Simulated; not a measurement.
# GaMn3N, B3LYP: a self-consistent calculation at fixed positions

Program: an electronic-structure code (development build), plane waves with its own PAW datasets. The cell is strained, with displaced atoms. It was generated, and needn't be a real material.

## Input

Lengths are in Å, energies in eV and positions fractional. Keys for the starting density, mixing and convergence are left out.

```yaml
crystal:
  lattice:
    - [3.889762, 0.018484, 0.011487]
    - [0.018484, 3.888311, 0.013146]
    - [0.011487, 0.013146, 3.879607]
  atoms:
    - { symbol: Ga, position: [0.991185, 0.995961, 0.993652] }
    - { symbol: Mn, position: [0.996009, 0.493359, 0.491187], spin: 4.5 }
    - { symbol: Mn, position: [0.47926, 0.987105, 0.508027], spin: 4.5 }
    - { symbol: Mn, position: [0.506595, 0.481276, 0.006268], spin: 4.5 }
    - { symbol: "N", position: [0.491242, 0.494377, 0.505085] }
kpoints:
  mp_grid: { grid: [5, 5, 5], shift: [0, 0, 0] }
magnetization:
  spin_polarized: true
scf:
  occupations: { method: fermi_dirac }
hamiltonian:
  pseudopotentials: { kind: paw }
  xc: b3lyp
basis:
  ecutwfc: 420
```

## Result

- Free energy: -15891.1144 eV per cell, -3178.2229 eV per atom (its zero depends on the PAW datasets)
- Energy extrapolated to zero smearing: -15891.0981 eV per cell
- Valence electrons: 63
- k-points at the start of the run: 63
- Spin: collinear
- Total spin moment of the cell: about 3.4 μB

Electrons near each atom are the smooth valence density's integral over a sphere (radii in Å: Ga 1.40, Mn 1.40, N 1.02). The spheres may overlap, only waves up to 11 Å⁻¹ are summed, and the values aren't ionic charges. The spin moments are the program's own, from other spheres that don't overlap.

| Atom | Electrons | Spin moment, μB |
|---|---|---|
| Ga 1 | 12.35 | -0.07 |
| Mn 2 | 14.96 | -3.11 |
| Mn 3 | 14.97 | 3.07 |
| Mn 4 | 14.97 | 3.08 |
| N 5 | 5.31 | -0.02 |

Long-wave Fourier components of the smooth valence density, as the integral over the cell of the density times exp(-iG·r), in electrons:

| h k l | d, Å | Re | Im |
|---|---|---|---|
| 1 0 0 | 3.890 | -5.41 | -0.40 |
| 0 1 0 | 3.888 | -5.44 | -0.81 |
| 0 0 1 | 3.880 | -5.47 | 0.01 |
| 1 1 0 | 2.763 | 2.20 | -0.99 |
| 0 1 1 | 2.756 | 1.96 | 0.46 |
| 1 0 1 | 2.755 | 2.01 | 1.69 |
| 1 0 -1 | 2.739 | 1.84 | 2.51 |
| 0 1 -1 | 2.737 | 2.18 | -2.90 |
| 1 -1 0 | 2.737 | 1.89 | -1.56 |
| 1 1 1 | 2.260 | 30.1 | 3.46 |
| 1 1 -1 | 2.241 | 29.8 | 3.23 |
| 1 -1 -1 | 2.237 | 30.0 | -0.98 |
| 1 -1 1 | 2.236 | 29.9 | -0.79 |
| 2 0 0 | 1.945 | 30.5 | 2.62 |

This state isn't known to be the ground state.
